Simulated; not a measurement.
# GaBi2, r2SCAN: a self-consistent calculation at fixed positions

Program: an electronic-structure code (development build), plane waves with its own PAW datasets. The cell is a known structure type with other elements put in, at an estimated volume. It was generated, and needn't be a real material.

## Input

Lengths are in Å, energies in eV and positions fractional. Keys for the starting density, mixing and convergence are left out.

```yaml
crystal:
  lattice:
    - [1.904574, 3.298815, 0.0]
    - [-1.904574, 3.298815, 0.0]
    - [0.0, 0.0, 6.170267]
  atoms:
    - { symbol: Ga, position: [0.0, 0.0, 0.0] }
    - { symbol: Bi, position: [0.3333, 0.3334, 0.25] }
    - { symbol: Bi, position: [0.3334, 0.3333, 0.75] }
kpoints:
  mp_grid: { grid: [6, 6, 3], shift: [0.0, 0.0, 0.0] }
magnetization:
  spin_polarized: false
scf:
  occupations: { method: gaussian, width: 0.0675 }
  lower_state_search: "off"
hamiltonian:
  pseudopotentials: { kind: paw }
  xc: r2scan
basis:
  ecutwfc: 500
```

## Result

- Free energy: -28610.8164 eV per cell, -9536.9388 eV per atom (its zero depends on the PAW datasets)
- Energy extrapolated to zero smearing: -28610.8143 eV per cell
- Valence electrons: 43
- k-points at the start of the run: 34
- Spin: not polarised

Electrons near each atom are the smooth valence density's integral over a sphere (radii in Å: Ga 1.40, Bi 1.40). The spheres may overlap, only waves up to 11 Å⁻¹ are summed, and the values aren't ionic charges.

| Atom | Electrons |
|---|---|
| Ga 1 | 12.41 |
| Bi 2 | 13.00 |
| Bi 3 | 13.00 |

Long-wave Fourier components of the smooth valence density, as its integral over the cell times exp(-iG·r), in electrons:

| h k l | d, Å | Re | Im |
|---|---|---|---|
| 0 0 1 | 6.170 | 11.7 | 0.00 |
| 0 1 0 | 3.299 | 0.88 | -15.0 |
| 1 0 0 | 3.299 | 0.88 | -15.0 |
| 1 1 0 | 3.299 | 0.89 | 15.0 |
| 0 0 2 | 3.085 | -7.17 | 0.00 |
| 0 1 1 | 2.909 | 8.96 | -0.01 |
| 0 1 -1 | 2.909 | 8.96 | -0.01 |
| 1 0 1 | 2.909 | 8.96 | -0.01 |
| 1 0 -1 | 2.909 | 8.96 | -0.01 |
| 1 1 1 | 2.909 | 8.96 | 0.01 |
| 1 1 -1 | 2.909 | 8.96 | 0.01 |
| 0 1 2 | 2.253 | 12.9 | 9.31 |
| 0 1 -2 | 2.253 | 12.9 | 9.31 |
| 1 0 2 | 2.253 | 12.9 | 9.31 |

This state isn't known to be the ground state.
